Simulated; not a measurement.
# As2Rh2La2, PBE: a self-consistent calculation at fixed positions

Program: an electronic-structure code (development build), plane waves with its own PAW datasets. The cell is strained, with displaced atoms. It was generated, and needn't be a real material.

## Input

Lengths are in Å, energies in eV and positions fractional. Keys for the starting density, mixing and convergence are left out.

```yaml
crystal:
  lattice:
    - [0.0027, 4.067147, 0.004942]
    - [4.086028, 0.0027, -0.002412]
    - [2.04867, 2.0261, -7.302813]
  atoms:
    - { symbol: As, position: [0.025686, 0.03872, 0.008399] }
    - { symbol: As, position: [0.755868, 0.233175, 0.486389] }
    - { symbol: Rh, position: [0.20402, 0.17445, 0.680907] }
    - { symbol: Rh, position: [0.919598, 0.411841, 0.175743] }
    - { symbol: La, position: [0.576432, 0.614122, 0.843067] }
    - { symbol: La, position: [0.382682, 0.802775, 0.355708] }
kpoints:
  mp_grid: { grid: [5, 5, 3], shift: [0.0, 0.5, 0.0] }
magnetization:
  spin_polarized: false
scf:
  occupations: { method: fermi_dirac }
  lower_state_search: "off"
hamiltonian:
  pseudopotentials: { kind: paw }
  xc: pbe
basis:
  ecutwfc: 420
```

## Result

- Free energy: -35023.9281 eV per cell, -5837.3214 eV per atom (its zero depends on the PAW datasets)
- Energy extrapolated to zero smearing: -35023.8787 eV per cell
- Valence electrons: 86
- k-points at the start of the run: 38
- Spin: not polarised

Electrons near each atom are the smooth valence density's integral over a sphere (radii in Å: As 1.40, Rh 1.40, La 1.40). The spheres may overlap, only waves up to 11 Å⁻¹ are summed, and the values aren't ionic charges.

| Atom | Electrons |
|---|---|
| As 1 | 14.62 |
| As 2 | 14.65 |
| Rh 3 | 16.56 |
| Rh 4 | 16.72 |
| La 5 | 8.31 |
| La 6 | 8.35 |

Long-wave Fourier components of the smooth valence density, as its integral over the cell times exp(-iG·r), in electrons:

| h k l | d, Å | Re | Im |
|---|---|---|---|
| 0 0 1 | 7.304 | -0.10 | -1.29 |
| 0 1 1 | 3.936 | 3.44 | 18.5 |
| 0 1 0 | 3.934 | 5.03 | -23.3 |
| 1 0 0 | 3.921 | 17.3 | 2.47 |
| 1 0 1 | 3.916 | 26.8 | -9.92 |
| 0 0 2 | 3.652 | 3.62 | -8.45 |
| 0 1 2 | 3.132 | -3.02 | -3.58 |
| 0 1 -1 | 3.128 | -3.70 | -0.35 |
| 1 0 -1 | 3.125 | 1.33 | 4.87 |
| 1 0 2 | 3.118 | 0.18 | -5.67 |
| 1 1 1 | 2.885 | -1.56 | -9.04 |
| 1 -1 0 | 2.881 | 0.26 | 3.43 |
| 1 1 0 | 2.684 | 8.53 | -24.1 |
| 1 -1 -1 | 2.682 | 10.7 | -22.6 |

This state isn't known to be the ground state.
